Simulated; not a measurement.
# Mn2O4, PBE0: a self-consistent calculation at fixed positions

Program: an electronic-structure code (development build), plane waves with its own PAW datasets. The cell is strained, with displaced atoms. It was generated, and needn't be a real material.

## Input

Lengths are in Å, energies in eV and positions fractional. Keys for the starting density, mixing and convergence are left out.

```yaml
crystal:
  lattice:
    - [4.448378, -0.035656, -0.014262]
    - [-0.035656, 4.389017, 0.01427]
    - [-0.009312, 0.009317, 2.938168]
  atoms:
    - { symbol: Mn, position: [0.998822, 0.010918, 0.994478], spin: 4.5 }
    - { symbol: Mn, position: [0.513062, 0.510545, 0.482266], spin: 4.5 }
    - { symbol: O, position: [0.333452, 0.315666, 0.005975] }
    - { symbol: O, position: [0.20239, 0.795002, 0.515923] }
    - { symbol: O, position: [0.693693, 0.70879, 0.995639] }
    - { symbol: O, position: [0.808461, 0.180376, 0.481815] }
kpoints:
  mp_grid: { grid: [2, 3, 4], shift: [0, 0, 0] }
magnetization:
  spin_polarized: true
scf:
  occupations: { method: cold, width: 0.0481 }
  lower_state_search: full
hamiltonian:
  pseudopotentials: { kind: paw }
  xc: pbe0
basis:
  ecutwfc: 420
```

## Result

The hybrid ran on the mesh above. Its free energy and density were then corrected to a 4×4×6 mesh, by adding the change that a PBE run showed between the two meshes.

- Free energy: -10064.9057 eV per cell, -1677.4843 eV per atom (its zero depends on the PAW datasets)
- Valence electrons: 54
- k-points at the start of the run: 14
- Spin: collinear
- Total spin moment of the cell: about 0.1 μB

Electrons near each atom are the smooth valence density's integral over a sphere (radii in Å: Mn 1.40, O 0.95). The spheres may overlap, only waves up to 11 Å⁻¹ are summed, and the values aren't ionic charges. The spin moments are the program's own, from other spheres that don't overlap.

| Atom | Electrons | Spin moment, μB |
|---|---|---|
| Mn 1 | 15.53 | -2.56 |
| Mn 2 | 15.80 | 2.52 |
| O 3 | 5.77 | 0.03 |
| O 4 | 5.72 | 0.00 |
| O 5 | 5.80 | 0.04 |
| O 6 | 5.78 | -0.03 |

Long-wave Fourier components of the smooth valence density, as its integral over the cell times exp(-iG·r), in electrons:

| h k l | d, Å | Re | Im |
|---|---|---|---|
| 1 0 0 | 4.448 | -1.00 | 1.32 |
| 0 1 0 | 4.388 | 0.23 | 0.55 |
| 1 -1 0 | 3.149 | 22.7 | 1.34 |
| 1 1 0 | 3.099 | 23.0 | -0.68 |
| 0 0 1 | 2.938 | 0.11 | -0.88 |
| 1 0 -1 | 2.459 | 11.2 | -1.57 |
| 0 1 1 | 2.449 | 11.4 | 0.06 |
| 1 0 1 | 2.444 | 12.4 | 0.99 |
| 0 1 -1 | 2.434 | 13.2 | -2.41 |
| 2 0 0 | 2.224 | 6.56 | -0.08 |
| 0 2 0 | 2.194 | 5.79 | -2.17 |
| 1 -1 -1 | 2.158 | 11.4 | 0.76 |
| 1 -1 1 | 2.139 | 12.0 | -0.58 |
| 1 1 1 | 2.132 | -11.0 | 0.53 |

This state isn't known to be the ground state.
